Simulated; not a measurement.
# In4Zn2Ni4, PBE +U: a self-consistent calculation at fixed positions

Program: an electronic-structure code (development build), plane waves with its own PAW datasets. The cell is a known structure type with other elements put in, at an estimated volume. It was generated, and needn't be a real material.

## Input

Lengths are in Å, energies in eV and positions fractional. Keys for the starting density, mixing and convergence are left out.

```yaml
crystal:
  lattice:
    - [0.0, 4.14046895, 0.0]
    - [4.14046895, 0.0, 0.0]
    - [4.14046994, 4.14046994, -9.45782962]
  atoms:
    - { symbol: In, position: [0.375, 0.375, 0.125] }
    - { symbol: In, position: [0.375, 0.375, 0.625] }
    - { symbol: In, position: [0.625, 0.625, 0.375] }
    - { symbol: In, position: [0.625, 0.625, 0.875] }
    - { symbol: Zn, position: [0.0, 0.0, 0.0] }
    - { symbol: Zn, position: [0.0, 0.0, 0.5] }
    - { symbol: Ni, position: [0.75, 0.25, 0.25] }
    - { symbol: Ni, position: [0.75, 0.25, 0.75] }
    - { symbol: Ni, position: [0.25, 0.75, 0.25] }
    - { symbol: Ni, position: [0.25, 0.75, 0.75] }
kpoints:
  mp_grid: { grid: [5, 5, 2], shift: [0.0, 0.0, 0.5] }
magnetization:
  spin_polarized: true
  magnetic_field: 228.22
scf:
  occupations: { method: fermi_dirac }
hamiltonian:
  pseudopotentials: { kind: paw }
  xc: pbe
  hubbard: { projectors: atomic, sites: [{ species: Ni, l: d, u_eff: 1.91 }] }
basis:
  ecutwfc: 420
```

## Result

- Free energy: -52379.2363 eV per cell, -5237.9236 eV per atom (its zero depends on the PAW datasets)
- Energy extrapolated to zero smearing: -52379.1476 eV per cell
- Valence electrons: 148
- k-points at the start of the run: 15
- Spin: collinear
- Total spin moment of the cell: about 0.1 μB

Electrons near each atom are the smooth valence density's integral over a sphere (radii in Å: In 1.40, Zn 1.40, Ni 1.38). The spheres may overlap, only waves up to 11 Å⁻¹ are summed, and the values aren't ionic charges. The spin moments are the program's own, from other spheres that don't overlap.

| Atom | Electrons | Spin moment, μB |
|---|---|---|
| In 1 | 12.04 | 0.00 |
| In 2 | 12.04 | 0.00 |
| In 3 | 12.04 | 0.00 |
| In 4 | 12.04 | 0.00 |
| Zn 5 | 10.97 | 0.01 |
| Zn 6 | 10.97 | 0.01 |
| Ni 7 | 17.93 | 0.02 |
| Ni 8 | 17.93 | 0.02 |
| Ni 9 | 17.93 | 0.02 |
| Ni 10 | 17.93 | 0.02 |

Long-wave Fourier components of the smooth valence density, as its integral over the cell times exp(-iG·r), in electrons:

| h k l | d, Å | Re | Im |
|---|---|---|---|
| 0 0 2 | 4.729 | -43.6 | 0.00 |
| 0 1 2 | 3.793 | -6.70 | 0.00 |
| 1 0 0 | 3.793 | -6.70 | 0.00 |
| 1 0 2 | 3.793 | -6.70 | 0.00 |
| 0 1 0 | 3.793 | -6.70 | 0.00 |
| 1 1 2 | 2.928 | -7.99 | 0.00 |
| 1 -1 0 | 2.928 | -7.97 | 0.00 |
| 0 1 4 | 2.508 | 32.8 | 0.00 |
| 1 0 -2 | 2.508 | 32.8 | 0.00 |
| 0 1 -2 | 2.508 | 32.8 | 0.00 |
| 1 0 4 | 2.508 | 32.8 | 0.00 |
| 1 -1 -2 | 2.489 | 64.3 | 0.00 |
| 1 1 0 | 2.489 | 64.3 | 0.00 |
| 1 1 4 | 2.489 | 64.3 | 0.00 |

This state isn't known to be the ground state.
